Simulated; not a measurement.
# Ag, LDA with spin-orbit coupling: a self-consistent calculation at fixed positions

Program: an electronic-structure code (development build), plane waves with its own PAW datasets. The cell matches entry 9013053 of the Crystallography Open Database, at 1.044 times its volume per atom.

## Input

Lengths are in Å, energies in eV and positions fractional. Keys for the starting density, mixing and convergence are left out.

```yaml
crystal:
  lattice:
    - [0.0, 2.11641762, 2.11641762]
    - [2.11641762, 0.0, 2.11641762]
    - [2.11641762, 2.11641762, 0.0]
  atoms:
    - { symbol: Ag, position: [0.0, 0.0, 0.0] }
kpoints:
  mp_grid: { grid: [7, 7, 7], shift: [0.0, 0.0, 0.0] }
magnetization:
  noncollinear: true
  spin_orbit: true
scf:
  occupations: { method: fermi_dirac }
hamiltonian:
  pseudopotentials: { kind: paw_fr }
  xc: lda
basis:
  ecutwfc: 420
```

## Result

- Free energy: -7460.3073 eV per cell, -7460.3073 eV per atom (its zero depends on the PAW datasets)
- Energy extrapolated to zero smearing: -7460.3055 eV per cell
- Valence electrons: 19
- k-points at the start of the run: 20
- Spin: spinor wavefunctions, with every site's spin moment under 0.01 μB

Electrons near each atom are the smooth valence density's integral over a sphere (radii in Å: Ag 1.40). The spheres may overlap, only waves up to 11 Å⁻¹ are summed, and the values aren't ionic charges.

| Atom | Electrons |
|---|---|
| Ag 1 | 17.98 |

Long-wave Fourier components of the smooth valence density, as its integral over the cell times exp(-iG·r), in electrons:

| h k l | d, Å | Re | Im |
|---|---|---|---|
| 0 0 1 | 2.444 | 10.6 | 0.00 |
| 0 1 0 | 2.444 | 10.6 | 0.00 |
| 1 0 0 | 2.444 | 10.6 | 0.00 |
| 1 1 1 | 2.444 | 10.6 | 0.00 |
| 0 1 1 | 2.116 | 8.99 | 0.00 |
| 1 0 1 | 2.116 | 8.99 | 0.00 |
| 1 1 0 | 2.116 | 8.99 | 0.00 |
| 0 1 -1 | 1.496 | 5.02 | 0.00 |
| 1 0 -1 | 1.496 | 5.02 | 0.00 |
| 1 1 2 | 1.496 | 5.02 | 0.00 |
| 1 2 1 | 1.496 | 5.02 | 0.00 |
| 1 -1 0 | 1.496 | 5.02 | 0.00 |
| 2 1 1 | 1.496 | 5.02 | 0.00 |
| 0 1 2 | 1.276 | 3.29 | 0.00 |

This state isn't known to be the ground state.
